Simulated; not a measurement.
# S4Cr2Na2, B3LYP: a self-consistent calculation at fixed positions

Program: an electronic-structure code (development build), plane waves with its own PAW datasets. The cell is a known structure type with other elements put in, then strained and with its atoms displaced. It was generated, and needn't be a real material.

## Input

Lengths are in Å, energies in eV and positions fractional. Keys for the starting density, mixing and convergence are left out.

```yaml
crystal:
  lattice:
    - [1.670423, 2.827812, 0.016489]
    - [-1.689255, 2.838685, 0.003345]
    - [0.0567, 0.049399, 14.103992]
  atoms:
    - { symbol: S, position: [0.256203, 0.315037, 0.126178] }
    - { symbol: S, position: [0.638276, 0.704625, 0.652213] }
    - { symbol: S, position: [0.361336, 0.304498, 0.361464] }
    - { symbol: S, position: [0.663081, 0.641781, 0.862885] }
    - { symbol: Cr, position: [0.961319, 0.964839, 0.256385] }
    - { symbol: Cr, position: [0.008857, 0.065198, 0.725042] }
    - { symbol: Na, position: [0.95863, 0.972464, 0.012152] }
    - { symbol: Na, position: [0.070003, 0.995081, 0.483235] }
kpoints:
  mp_grid: { grid: [4, 4, 1], shift: [0, 0, 0] }
magnetization:
  spin_polarized: false
scf:
  occupations: { method: fermi_dirac }
hamiltonian:
  pseudopotentials: { kind: paw }
  xc: b3lyp
basis:
  ecutwfc: 420
```

## Result

The hybrid ran on the mesh above. Its free energy and density were then corrected to a 6×6×2 mesh, by adding the change that a BLYP run showed between the two meshes.

- Free energy: -13373.9435 eV per cell, -1671.7429 eV per atom (its zero depends on the PAW datasets)
- Valence electrons: 70
- k-points at the start of the run: 10
- Spin: not polarised

Electrons near each atom are the smooth valence density's integral over a sphere (radii in Å: S 1.32, Cr 1.40, Na 1.40). The spheres may overlap, only waves up to 11 Å⁻¹ are summed, and the values aren't ionic charges.

| Atom | Electrons |
|---|---|
| S 1 | 5.37 |
| S 2 | 5.80 |
| S 3 | 5.55 |
| S 4 | 5.20 |
| Cr 5 | 13.19 |
| Cr 6 | 13.80 |
| Na 7 | 8.58 |
| Na 8 | 8.49 |

Long-wave Fourier components of the smooth valence density, as the integral over the cell of the density times exp(-iG·r), in electrons:

| h k l | d, Å | Re | Im |
|---|---|---|---|
| 0 0 1 | 14.103 | -1.86 | -1.19 |
| 0 0 2 | 7.052 | -12.1 | -2.27 |
| 0 0 3 | 4.701 | 7.98 | -4.79 |
| 0 0 4 | 3.526 | 19.0 | 5.25 |
| 0 1 0 | 2.898 | 26.3 | -0.68 |
| 1 0 0 | 2.881 | 25.6 | 0.13 |
| 0 1 -1 | 2.841 | -1.47 | 3.42 |
| 0 1 1 | 2.837 | -3.53 | -1.00 |
| 1 1 0 | 2.833 | 22.5 | -1.02 |
| 1 0 1 | 2.829 | -4.01 | 2.33 |
| 0 0 5 | 2.821 | -9.64 | -8.71 |
| 1 0 -1 | 2.817 | 3.36 | 6.07 |
| 1 1 1 | 2.781 | 11.3 | 4.47 |
| 1 1 -1 | 2.774 | -15.4 | 5.27 |

This state isn't known to be the ground state. Spin polarisation was switched off, and a magnetic state may lie much lower.
